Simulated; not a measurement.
# Se6Mg2Ga, PBE: a self-consistent calculation at fixed positions

Program: an electronic-structure code (development build), plane waves with its own PAW datasets. The cell is a known structure type with other elements put in, at an estimated volume. It was generated, and needn't be a real material.

## Input

Lengths are in Å, energies in eV and positions fractional. Keys for the starting density, mixing and convergence are left out.

```yaml
crystal:
  lattice:
    - [0.0, 3.711485, 3.711485]
    - [3.711485, 0.0, 3.711485]
    - [3.711485, 3.711485, 0.0]
  atoms:
    - { symbol: Se, position: [0.748, 0.252, 0.252] }
    - { symbol: Se, position: [0.252, 0.748, 0.252] }
    - { symbol: Se, position: [0.252, 0.748, 0.748] }
    - { symbol: Se, position: [0.748, 0.252, 0.748] }
    - { symbol: Se, position: [0.252, 0.252, 0.748] }
    - { symbol: Se, position: [0.748, 0.748, 0.252] }
    - { symbol: Mg, position: [0.25, 0.25, 0.25] }
    - { symbol: Mg, position: [0.75, 0.75, 0.75] }
    - { symbol: Ga, position: [0.0, 0.0, 0.0] }
kpoints:
  mp_grid: { grid: [4, 4, 4], shift: [0.0, 0.0, 0.0] }
magnetization:
  spin_polarized: false
scf:
  occupations: { method: fermi_dirac }
  lower_state_search: "off"
hamiltonian:
  pseudopotentials: { kind: paw }
  xc: pbe
basis:
  ecutwfc: 420
```

## Result

- Free energy: -40408.5420 eV per cell, -4489.8380 eV per atom (its zero depends on the PAW datasets)
- Energy extrapolated to zero smearing: -40408.4597 eV per cell
- Valence electrons: 129
- k-points at the start of the run: 8
- Spin: not polarised

Electrons near each atom are the smooth valence density's integral over a sphere (radii in Å: Se 1.40, Mg 1.40, Ga 1.40). The spheres may overlap, only waves up to 11 Å⁻¹ are summed, and the values aren't ionic charges.

| Atom | Electrons |
|---|---|
| Se 1 | 16.37 |
| Se 2 | 16.37 |
| Se 3 | 16.37 |
| Se 4 | 16.37 |
| Se 5 | 16.37 |
| Se 6 | 16.37 |
| Mg 7 | 9.72 |
| Mg 8 | 9.72 |
| Ga 9 | 18.01 |

Long-wave Fourier components of the smooth valence density, as its integral over the cell times exp(-iG·r), in electrons:

| h k l | d, Å | Re | Im |
|---|---|---|---|
| 0 1 0 | 4.286 | 9.71 | 0.00 |
| 1 0 0 | 4.286 | 9.71 | 0.00 |
| 0 0 1 | 4.286 | 9.71 | 0.00 |
| 1 1 1 | 4.286 | 9.71 | 0.00 |
| 0 1 1 | 3.712 | 19.1 | 0.00 |
| 1 0 1 | 3.712 | 19.1 | 0.00 |
| 1 1 0 | 3.712 | 19.1 | 0.00 |
| 1 -1 0 | 2.624 | 1.77 | 0.00 |
| 0 1 -1 | 2.624 | 1.77 | 0.00 |
| 1 0 -1 | 2.624 | 1.77 | 0.00 |
| 1 1 2 | 2.624 | 1.77 | 0.00 |
| 1 2 1 | 2.624 | 1.77 | 0.00 |
| 2 1 1 | 2.624 | 1.77 | 0.00 |
| 0 2 1 | 2.238 | 7.80 | 0.00 |

This state isn't known to be the ground state.
